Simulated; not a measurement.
# CoMg11F24, LDA +U: a self-consistent calculation at fixed positions

Program: an electronic-structure code (development build), plane waves with its own PAW datasets. The cell is a crystal's, with a point defect. It was generated, and needn't be a real material.

## Input

Lengths are in Å, energies in eV and positions fractional. Keys for the starting density, mixing and convergence are left out.

```yaml
crystal:
  lattice:
    - [4.64801722, 4.64801722, 0.0]
    - [-4.64801722, 4.64801722, 0.0]
    - [0.0, 0.0, 9.20307409]
  atoms:
    - { symbol: Co, position: [0.0, 0.0, 0.0], spin: -1.73 }
    - { symbol: Mg, position: [0.0, 0.0, 0.333333333], spin: 0.6 }
    - { symbol: Mg, position: [0.0, 0.0, 0.666666667], spin: 0.6 }
    - { symbol: Mg, position: [0.5, 0.5, 0.0], spin: 0.6 }
    - { symbol: Mg, position: [0.5, 0.5, 0.333333333], spin: 0.6 }
    - { symbol: Mg, position: [0.5, 0.5, 0.666666667], spin: 0.6 }
    - { symbol: Mg, position: [0.5, 0.0, 0.166666667], spin: 0.6 }
    - { symbol: Mg, position: [0.5, 0.0, 0.5], spin: 0.6 }
    - { symbol: Mg, position: [0.5, 0.0, 0.833333333], spin: 0.6 }
    - { symbol: Mg, position: [0.0, 0.5, 0.166666667], spin: 0.6 }
    - { symbol: Mg, position: [0.0, 0.5, 0.5], spin: 0.6 }
    - { symbol: Mg, position: [0.0, 0.5, 0.833333333], spin: 0.6 }
    - { symbol: F, position: [0.304, 0.0, 0.0], spin: 0.6 }
    - { symbol: F, position: [0.304, 0.0, 0.333333333], spin: 0.6 }
    - { symbol: F, position: [0.304, 0.0, 0.666666667], spin: 0.6 }
    - { symbol: F, position: [0.804, 0.5, 0.0], spin: 0.6 }
    - { symbol: F, position: [0.804, 0.5, 0.333333333], spin: 0.6 }
    - { symbol: F, position: [0.804, 0.5, 0.666666667], spin: 0.6 }
    - { symbol: F, position: [0.696, 0.0, 0.0], spin: 0.6 }
    - { symbol: F, position: [0.696, 0.0, 0.333333333], spin: 0.6 }
    - { symbol: F, position: [0.696, 0.0, 0.666666667], spin: 0.6 }
    - { symbol: F, position: [0.196, 0.5, 0.0], spin: 0.6 }
    - { symbol: F, position: [0.196, 0.5, 0.333333333], spin: 0.6 }
    - { symbol: F, position: [0.196, 0.5, 0.666666667], spin: 0.6 }
    - { symbol: F, position: [0.5, 0.696, 0.166666667], spin: 0.6 }
    - { symbol: F, position: [0.5, 0.696, 0.5], spin: 0.6 }
    - { symbol: F, position: [0.5, 0.696, 0.833333333], spin: 0.6 }
    - { symbol: F, position: [0.0, 0.196, 0.166666667], spin: 0.6 }
    - { symbol: F, position: [0.0, 0.196, 0.5], spin: 0.6 }
    - { symbol: F, position: [0.0, 0.196, 0.833333333], spin: 0.6 }
    - { symbol: F, position: [0.5, 0.304, 0.166666667], spin: 0.6 }
    - { symbol: F, position: [0.5, 0.304, 0.5], spin: 0.6 }
    - { symbol: F, position: [0.5, 0.304, 0.833333333], spin: 0.6 }
    - { symbol: F, position: [0.0, 0.804, 0.166666667], spin: 0.6 }
    - { symbol: F, position: [0.0, 0.804, 0.5], spin: 0.6 }
    - { symbol: F, position: [0.0, 0.804, 0.833333333], spin: 0.6 }
kpoints:
  mp_grid: { grid: [3, 3, 2], shift: [0.5, 0.5, 0.5] }
magnetization:
  spin_polarized: true
scf:
  occupations: { method: fermi_dirac, width: 0.0234 }
  lower_state_search: "off"
hamiltonian:
  pseudopotentials: { kind: paw }
  xc: lda
  hubbard:
    projectors: all-electron-ortho-atomic
    sites: [{ species: Co, l: d, u_eff: 5.41 }]
basis:
  ecutwfc: 420
```

## Result

- Free energy: -45085.8040 eV per cell, -1252.3834 eV per atom (its zero depends on the PAW datasets)
- Valence electrons: 295
- Spin: collinear

Electrons near each atom are the smooth valence density's integral over a sphere (radii in Å: Co 1.39, Mg 1.40, F 0.96). The spheres may overlap, only waves up to 11 Å⁻¹ are summed, and the values aren't ionic charges. The spin moments are the program's own, from other spheres that don't overlap.

| Atom | Electrons | Spin moment, μB |
|---|---|---|
| Co 1 | 16.69 | -2.60 |
| Mg 2 | 9.84 | 0.00 |
| Mg 3 | 9.84 | 0.00 |
| Mg 4 | 9.84 | 0.00 |
| Mg 5 | 9.84 | 0.00 |
| Mg 6 | 9.84 | 0.00 |
| Mg 7 | 9.84 | 0.00 |
| Mg 8 | 9.83 | 0.00 |
| Mg 9 | 9.84 | 0.00 |
| Mg 10 | 9.84 | 0.00 |
| Mg 11 | 9.84 | 0.00 |
| Mg 12 | 9.84 | 0.00 |
| F 13 | 6.74 | -0.03 |
| F 14 | 6.74 | 0.00 |
| F 15 | 6.74 | 0.00 |
| F 16 | 6.74 | 0.00 |
| F 17 | 6.74 | 0.00 |
| F 18 | 6.74 | 0.00 |
| F 19 | 6.74 | -0.03 |
| F 20 | 6.74 | 0.00 |
| F 21 | 6.74 | 0.00 |
| F 22 | 6.74 | 0.00 |
| F 23 | 6.74 | 0.00 |
| F 24 | 6.74 | 0.00 |
| F 25 | 6.74 | 0.00 |
| F 26 | 6.74 | 0.00 |
| F 27 | 6.74 | 0.00 |
| F 28 | 6.74 | -0.03 |
| F 29 | 6.74 | 0.00 |
| F 30 | 6.74 | -0.03 |
| F 31 | 6.74 | 0.00 |
| F 32 | 6.74 | 0.00 |
| F 33 | 6.74 | 0.00 |
| F 34 | 6.74 | -0.03 |
| F 35 | 6.74 | 0.00 |
| F 36 | 6.74 | -0.03 |

Eigenvalues of the Hubbard occupation matrices (spin up; spin down):

- Co 1 3d: 0.03 0.10 0.10 1.00 1.00; 1.00 1.00 1.00 1.00 1.00

Long-wave Fourier components of the smooth valence density, as the integral over the cell of the density times exp(-iG·r), in electrons:

| h k l | d, Å | Re | Im |
|---|---|---|---|
| 0 0 1 | 9.203 | 6.81 | 0.00 |
| 0 1 0 | 6.573 | 6.61 | 0.00 |
| 1 0 0 | 6.573 | 6.63 | 0.00 |
| 0 1 1 | 5.349 | 6.41 | 0.00 |
| 0 1 -1 | 5.349 | 6.41 | 0.00 |
| 1 0 1 | 5.349 | 6.45 | 0.00 |
| 1 0 -1 | 5.349 | 6.45 | 0.00 |
| 1 1 0 | 4.648 | 6.27 | 0.00 |
| 1 -1 0 | 4.648 | 6.27 | 0.00 |
| 0 0 2 | 4.601 | 6.23 | 0.00 |
| 1 1 1 | 4.149 | 6.08 | 0.00 |
| 1 1 -1 | 4.149 | 6.08 | 0.00 |
| 1 -1 1 | 4.149 | 6.08 | 0.00 |
| 1 -1 -1 | 4.149 | 6.08 | 0.00 |

This state isn't known to be the ground state.
